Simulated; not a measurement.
# Sc2Be2La2, r2SCAN: a self-consistent calculation at fixed positions

Program: an electronic-structure code (development build), plane waves with its own PAW datasets. The cell is a known structure type with other elements put in, at an estimated volume. It was generated, and needn't be a real material.

## Input

Lengths are in Å, energies in eV and positions fractional. Keys for the starting density, mixing and convergence are left out.

```yaml
crystal:
  lattice:
    - [0.0, 4.17709, 0.0]
    - [4.17709, 0.0, 0.0]
    - [2.088545, 2.088545, -7.637547]
  atoms:
    - { symbol: Sc, position: [0.5, 0.0, 0.0] }
    - { symbol: Sc, position: [0.0, 0.5, 0.0] }
    - { symbol: Be, position: [0.12, 0.12, 0.76] }
    - { symbol: Be, position: [0.88, 0.88, 0.24] }
    - { symbol: La, position: [0.3249, 0.3249, 0.3502] }
    - { symbol: La, position: [0.6751, 0.6751, 0.6498] }
kpoints:
  mp_grid: { grid: [5, 5, 3], shift: [0.0, 0.0, 0.5] }
magnetization:
  spin_polarized: false
scf:
  occupations: { method: fermi_dirac, width: 0.0354 }
  lower_state_search: "off"
hamiltonian:
  pseudopotentials: { kind: paw }
  xc: r2scan
basis:
  ecutwfc: 500
```

## Result

- Free energy: -16996.1260 eV per cell, -2832.6877 eV per atom (its zero depends on the PAW datasets)
- Energy extrapolated to zero smearing: -16996.1139 eV per cell
- Valence electrons: 48
- k-points at the start of the run: 24
- Spin: not polarised

Electrons near each atom are the smooth valence density's integral over a sphere (radii in Å: Sc 1.40, Be 1.31, La 1.40). The spheres may overlap, only waves up to 11 Å⁻¹ are summed, and the values aren't ionic charges.

| Atom | Electrons |
|---|---|
| Sc 1 | 9.61 |
| Sc 2 | 9.61 |
| Be 3 | 1.80 |
| Be 4 | 1.80 |
| La 5 | 8.28 |
| La 6 | 8.28 |

Long-wave Fourier components of the smooth valence density, as its integral over the cell times exp(-iG·r), in electrons:

| h k l | d, Å | Re | Im |
|---|---|---|---|
| 0 0 1 | 7.638 | 9.27 | 0.00 |
| 0 1 0 | 4.029 | -3.83 | 0.00 |
| 0 1 1 | 4.029 | -3.83 | 0.00 |
| 1 0 0 | 4.029 | -3.83 | 0.00 |
| 1 0 1 | 4.029 | -3.83 | 0.00 |
| 0 0 2 | 3.819 | 9.31 | 0.00 |
| 0 1 2 | 3.229 | 7.89 | 0.00 |
| 0 1 -1 | 3.229 | 7.89 | 0.00 |
| 1 0 2 | 3.229 | 7.89 | 0.00 |
| 1 0 -1 | 3.229 | 7.89 | 0.00 |
| 1 1 1 | 2.954 | -3.49 | 0.00 |
| 1 -1 0 | 2.954 | -3.49 | 0.00 |
| 1 1 0 | 2.755 | -15.6 | 0.00 |
| 1 1 2 | 2.755 | -15.6 | 0.00 |

This state isn't known to be the ground state.
